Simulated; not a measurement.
# Ti16Ni15, PBEsol +U: a self-consistent calculation at fixed positions

Program: an electronic-structure code (development build), plane waves with its own PAW datasets. The cell is a crystal's, with a point defect. It was generated, and needn't be a real material.

## Input

Lengths are in Å, energies in eV and positions fractional. Keys for the starting density, mixing and convergence are left out.

```yaml
crystal:
  lattice:
    - [5.09046, 4.547055, -4.074006]
    - [-0.784936, 4.73128, 4.101205]
    - [6.516167, -4.797356, 3.972762]
  atoms:
    - { symbol: Ti, position: [0.162103, 0.774561, 0.63899] }
    - { symbol: Ti, position: [0.394323, 0.764326, 0.897725] }
    - { symbol: Ti, position: [0.146954, 0.267384, 0.13744] }
    - { symbol: Ti, position: [0.644845, 0.765581, 0.137115] }
    - { symbol: Ti, position: [0.405792, 0.264958, 0.393577] }
    - { symbol: Ti, position: [0.90587, 0.766069, 0.387866] }
    - { symbol: Ti, position: [0.658797, 0.265166, 0.647124] }
    - { symbol: Ti, position: [0.909215, 0.255609, 0.886438] }
    - { symbol: Ti, position: [0.101613, 0.724813, 0.102573] }
    - { symbol: Ti, position: [0.349574, 0.723637, 0.36386] }
    - { symbol: Ti, position: [0.090505, 0.238856, 0.613687] }
    - { symbol: Ti, position: [0.597149, 0.74954, 0.604982] }
    - { symbol: Ti, position: [0.34454, 0.240687, 0.851906] }
    - { symbol: Ti, position: [0.845664, 0.720889, 0.848273] }
    - { symbol: Ti, position: [0.585811, 0.230146, 0.109757] }
    - { symbol: Ti, position: [0.858865, 0.244598, 0.360272] }
    - { symbol: Ni, position: [0.124376, 0.459315, 0.404292] }
    - { symbol: Ni, position: [0.111362, 0.961374, 0.909715] }
    - { symbol: Ni, position: [0.625467, 0.4655, 0.901978] }
    - { symbol: Ni, position: [0.363179, 0.971265, 0.165449] }
    - { symbol: Ni, position: [0.873677, 0.459987, 0.168647] }
    - { symbol: Ni, position: [0.623858, 0.954883, 0.397091] }
    - { symbol: Ni, position: [0.877625, 0.965023, 0.658942] }
    - { symbol: Ni, position: [0.138177, 0.051259, 0.353534] }
    - { symbol: Ni, position: [0.398893, 0.04602, 0.60119] }
    - { symbol: Ni, position: [0.14185, 0.536243, 0.842686] }
    - { symbol: Ni, position: [0.630503, 0.045504, 0.839883] }
    - { symbol: Ni, position: [0.380076, 0.525054, 0.100123] }
    - { symbol: Ni, position: [0.888924, 0.032659, 0.114013] }
    - { symbol: Ni, position: [0.632051, 0.547564, 0.349424] }
    - { symbol: Ni, position: [0.876611, 0.518872, 0.594133] }
kpoints:
  mp_grid: { grid: [3, 3, 2], shift: [0.0, 0.0, 0.5] }
magnetization:
  spin_polarized: false
scf:
  occupations: { method: gaussian, width: 0.169 }
  lower_state_search: "off"
hamiltonian:
  pseudopotentials: { kind: paw }
  xc: pbesol
  hubbard:
    projectors: atomic
    sites:
      - { species: Ni, l: d, u: 5.16, j: 1.0 }
      - { species: Ti, l: d, u: 3.58, j: 0.6 }
basis:
  ecutwfc: 420
```

## Result

- Free energy: -126587.3943 eV per cell, -4083.4643 eV per atom (its zero depends on the PAW datasets)
- Energy extrapolated to zero smearing: -126587.2444 eV per cell
- Valence electrons: 462
- k-points at the start of the run: 9
- Spin: not polarised

Electrons near each atom are the smooth valence density's integral over a sphere (radii in Å: Ti 1.40, Ni 1.38). The spheres may overlap, only waves up to 11 Å⁻¹ are summed, and the values aren't ionic charges.

| Atom | Electrons |
|---|---|
| Ti 1 | 10.85 |
| Ti 2 | 10.93 |
| Ti 3 | 11.06 |
| Ti 4 | 10.98 |
| Ti 5 | 10.94 |
| Ti 6 | 10.96 |
| Ti 7 | 11.00 |
| Ti 8 | 10.99 |
| Ti 9 | 11.00 |
| Ti 10 | 11.01 |
| Ti 11 | 10.99 |
| Ti 12 | 11.00 |
| Ti 13 | 10.96 |
| Ti 14 | 10.95 |
| Ti 15 | 10.90 |
| Ti 16 | 11.10 |
| Ni 17 | 18.05 |
| Ni 18 | 18.03 |
| Ni 19 | 18.00 |
| Ni 20 | 18.03 |
| Ni 21 | 18.02 |
| Ni 22 | 18.00 |
| Ni 23 | 18.03 |
| Ni 24 | 18.02 |
| Ni 25 | 18.05 |
| Ni 26 | 18.04 |
| Ni 27 | 18.01 |
| Ni 28 | 18.01 |
| Ni 29 | 17.96 |
| Ni 30 | 18.03 |
| Ni 31 | 18.03 |

Eigenvalues of the Hubbard occupation matrices (for one spin):

- Ti 1 3d: 0.23 0.25 0.40 0.43 0.51
- Ti 2 3d: 0.24 0.25 0.36 0.47 0.51
- Ti 3 3d: 0.25 0.26 0.37 0.49 0.49
- Ti 4 3d: 0.24 0.25 0.37 0.48 0.50
- Ti 5 3d: 0.23 0.25 0.40 0.43 0.49
- Ti 6 3d: 0.24 0.25 0.37 0.48 0.49
- Ti 7 3d: 0.26 0.27 0.36 0.45 0.50
- Ti 8 3d: 0.25 0.25 0.38 0.48 0.50
- Ti 9 3d: 0.25 0.27 0.37 0.47 0.49
- Ti 10 3d: 0.24 0.25 0.37 0.49 0.50
- Ti 11 3d: 0.24 0.28 0.32 0.48 0.53
- Ti 12 3d: 0.26 0.28 0.39 0.43 0.49
- Ti 13 3d: 0.25 0.26 0.27 0.50 0.55
- Ti 14 3d: 0.24 0.25 0.37 0.49 0.49
- Ti 15 3d: 0.24 0.24 0.35 0.49 0.50
- Ti 16 3d: 0.27 0.27 0.37 0.47 0.49
- Ni 17 3d: 0.89 0.91 0.93 0.93 0.94
- Ni 18 3d: 0.90 0.91 0.93 0.93 0.94
- Ni 19 3d: 0.90 0.91 0.93 0.93 0.94
- Ni 20 3d: 0.90 0.91 0.93 0.93 0.94
- Ni 21 3d: 0.90 0.90 0.93 0.94 0.94
- Ni 22 3d: 0.90 0.91 0.93 0.93 0.93
- Ni 23 3d: 0.90 0.91 0.93 0.93 0.93
- Ni 24 3d: 0.89 0.91 0.93 0.93 0.94
- Ni 25 3d: 0.90 0.91 0.92 0.94 0.94
- Ni 26 3d: 0.90 0.91 0.92 0.93 0.94
- Ni 27 3d: 0.90 0.91 0.92 0.93 0.94
- Ni 28 3d: 0.90 0.91 0.93 0.93 0.94
- Ni 29 3d: 0.90 0.91 0.92 0.93 0.93
- Ni 30 3d: 0.89 0.91 0.93 0.93 0.94
- Ni 31 3d: 0.90 0.91 0.93 0.93 0.94

Long-wave Fourier components of the smooth valence density, as its integral over the cell times exp(-iG·r), in electrons:

| h k l | d, Å | Re | Im |
|---|---|---|---|
| 0 0 1 | 8.809 | 5.15 | -15.1 |
| 1 0 0 | 7.931 | 12.4 | 10.2 |
| 0 1 0 | 6.180 | 14.2 | -1.99 |
| 1 0 -1 | 6.096 | 6.10 | -18.5 |
| 1 0 1 | 5.711 | -16.5 | -2.27 |
| 0 1 -1 | 5.620 | -7.84 | -14.0 |
| 1 1 0 | 4.881 | -9.80 | -15.4 |
| 1 -1 0 | 4.869 | -11.2 | -4.16 |
| 1 1 -1 | 4.684 | 81.9 | 13.8 |
| 0 1 1 | 4.638 | -9.61 | 11.8 |
| 1 -1 1 | 4.493 | 18.7 | -12.6 |
| 0 0 2 | 4.404 | -5.24 | 15.7 |
| 1 -1 -1 | 4.061 | -5.43 | 15.6 |
| 0 1 -2 | 3.987 | -8.31 | 20.4 |

This state isn't known to be the ground state.
